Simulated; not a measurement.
# Rh8Sn4V4Mg2CuCe, PBE: a self-consistent calculation at fixed positions

Program: an electronic-structure code (development build), plane waves with its own PAW datasets. The cell is a stack of two films. It was generated, and needn't be a real material.

## Input

Lengths are in Å, energies in eV and positions fractional. Keys for the starting density, mixing and convergence are left out.

```yaml
crystal:
  lattice:
    - [5.540758, 0.022385, 0.033883]
    - [-0.029945, -7.24984, 0.067184]
    - [0.057723, -0.08556, 9.356992]
  atoms:
    - { symbol: Rh, position: [0.376698, 0.911766, 0.231986] }
    - { symbol: Rh, position: [0.382052, 0.4162, 0.228561] }
    - { symbol: Rh, position: [0.879494, 0.925863, 0.551694] }
    - { symbol: Rh, position: [0.858685, 0.419699, 0.580268] }
    - { symbol: Sn, position: [0.618278, 0.174775, 0.095361] }
    - { symbol: Sn, position: [0.606846, 0.679886, 0.415825] }
    - { symbol: Sn, position: [0.130036, 0.161665, 0.396263] }
    - { symbol: Sn, position: [0.140522, 0.687447, 0.074815] }
    - { symbol: V, position: [0.618321, 0.675827, 0.06696] }
    - { symbol: V, position: [0.618824, 0.17539, 0.409696] }
    - { symbol: V, position: [0.117794, 0.644742, 0.419726] }
    - { symbol: V, position: [0.131254, 0.169367, 0.086501] }
    - { symbol: Rh, position: [0.344324, 0.953749, 0.573654] }
    - { symbol: Rh, position: [0.882461, 0.408488, 0.249032] }
    - { symbol: Rh, position: [0.848538, 0.9239, 0.229663] }
    - { symbol: Rh, position: [0.340412, 0.445281, 0.581334] }
    - { symbol: Mg, position: [0.309699, 0.640239, 0.838848] }
    - { symbol: Mg, position: [0.292589, 0.130077, 0.824898] }
    - { symbol: Cu, position: [0.811817, 0.379192, 0.827186] }
    - { symbol: Ce, position: [0.806999, 0.866794, 0.839189] }
kpoints:
  mp_grid: { grid: [3, 3, 2], shift: [0.0, 0.5, 0.0] }
magnetization:
  spin_polarized: false
scf:
  occupations: { method: fermi_dirac }
  lower_state_search: "off"
hamiltonian:
  pseudopotentials: { kind: paw }
  xc: pbe
basis:
  ecutwfc: 420
```

## Result

- Free energy: -104017.1229 eV per cell, -5200.8561 eV per atom (its zero depends on the PAW datasets)
- Energy extrapolated to zero smearing: -104016.7346 eV per cell
- Valence electrons: 295
- k-points at the start of the run: 10
- Spin: not polarised

Electrons near each atom are the smooth valence density's integral over a sphere (radii in Å: Rh 1.40, Sn 1.40, V 1.40, Mg 1.40, Cu 1.40, Ce 1.40). The spheres may overlap, only waves up to 11 Å⁻¹ are summed, and the values aren't ionic charges.

| Atom | Electrons |
|---|---|
| Rh 1 | 16.49 |
| Rh 2 | 16.42 |
| Rh 3 | 16.34 |
| Rh 4 | 16.17 |
| Sn 5 | 12.61 |
| Sn 6 | 12.46 |
| Sn 7 | 12.60 |
| Sn 8 | 12.57 |
| V 9 | 12.15 |
| V 10 | 12.13 |
| V 11 | 12.14 |
| V 12 | 12.10 |
| Rh 13 | 16.22 |
| Rh 14 | 16.36 |
| Rh 15 | 16.42 |
| Rh 16 | 16.17 |
| Mg 17 | 9.09 |
| Mg 18 | 8.95 |
| Cu 19 | 18.28 |
| Ce 20 | 9.45 |

Long-wave Fourier components of the smooth valence density, as its integral over the cell times exp(-iG·r), in electrons:

| h k l | d, Å | Re | Im |
|---|---|---|---|
| 0 0 1 | 9.355 | -26.8 | -46.0 |
| 0 1 0 | 7.249 | -4.25 | -6.77 |
| 0 1 1 | 5.782 | 0.40 | -9.76 |
| 0 1 -1 | 5.679 | -3.98 | 12.0 |
| 1 0 0 | 5.540 | 3.10 | 3.37 |
| 1 0 1 | 4.793 | -7.44 | 10.4 |
| 1 0 -1 | 4.741 | 0.03 | -2.88 |
| 0 0 2 | 4.678 | -0.98 | -16.4 |
| 1 -1 0 | 4.420 | -8.95 | -0.71 |
| 1 1 0 | 4.384 | 3.85 | -11.1 |
| 1 1 1 | 4.002 | 14.4 | -0.74 |
| 1 -1 -1 | 3.998 | -10.8 | 6.61 |
| 1 -1 1 | 3.994 | 6.64 | -7.72 |
| 0 1 2 | 3.964 | 6.83 | 6.98 |

This state isn't known to be the ground state.
